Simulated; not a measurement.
# Ni2Ga2, r2SCANh: a self-consistent calculation at fixed positions

Program: an electronic-structure code (development build), plane waves with its own PAW datasets. The cell is strained, with displaced atoms. It was generated, and needn't be a real material.

## Input

Lengths are in Å, energies in eV and positions fractional. Keys for the starting density, mixing and convergence are left out.

```yaml
crystal:
  lattice:
    - [5.886653, 0.060117, 0.02678]
    - [0.030058, 2.86566, -0.037488]
    - [0.01339, -0.037488, 2.98481]
  atoms:
    - { symbol: Ni, position: [0.273319, 0.513953, 0.516722] }
    - { symbol: Ni, position: [0.77946, 0.476055, 0.57089] }
    - { symbol: Ga, position: [0.026344, 0.966985, 0.978682] }
    - { symbol: Ga, position: [0.47301, 0.028081, 0.007635] }
kpoints:
  mp_grid: { grid: [2, 4, 4], shift: [0, 0, 0] }
magnetization:
  spin_polarized: false
scf:
  occupations: { method: fermi_dirac }
hamiltonian:
  pseudopotentials: { kind: paw }
  xc: r2scanh
basis:
  ecutwfc: 500
```

## Result

The hybrid ran on the mesh above. Its free energy and density were then corrected to a 3×6×6 mesh, by adding the change that an r2SCAN run showed between the two meshes.

- Free energy: -19268.6541 eV per cell, -4817.1635 eV per atom (its zero depends on the PAW datasets)
- Valence electrons: 62
- k-points at the start of the run: 20
- Spin: not polarised

Electrons near each atom are the smooth valence density's integral over a sphere (radii in Å: Ni 1.38, Ga 1.40). The spheres may overlap, only waves up to 11 Å⁻¹ are summed, and the values aren't ionic charges.

| Atom | Electrons |
|---|---|
| Ni 1 | 18.12 |
| Ni 2 | 17.69 |
| Ga 3 | 12.41 |
| Ga 4 | 12.36 |

Long-wave Fourier components of the smooth valence density, as its integral over the cell times exp(-iG·r), in electrons:

| h k l | d, Å | Re | Im |
|---|---|---|---|
| 1 0 0 | 5.886 | 0.65 | -3.96 |
| 0 0 1 | 2.984 | -7.89 | 8.16 |
| 2 0 0 | 2.943 | -8.67 | 8.98 |
| 0 1 0 | 2.865 | -9.20 | -0.56 |
| 1 0 1 | 2.672 | -4.35 | 0.82 |
| 1 0 -1 | 2.651 | 3.68 | -3.90 |
| 1 1 0 | 2.597 | 2.51 | 0.09 |
| 1 -1 0 | 2.555 | -3.49 | -5.14 |
| 2 0 1 | 2.105 | 31.5 | -11.6 |
| 0 1 -1 | 2.094 | 34.2 | 5.93 |
| 2 0 -1 | 2.085 | 34.5 | -1.72 |
| 2 1 0 | 2.074 | 34.7 | -6.12 |
| 0 1 1 | 2.040 | 34.2 | -4.36 |
| 2 -1 0 | 2.031 | 31.7 | -7.60 |

This state isn't known to be the ground state.
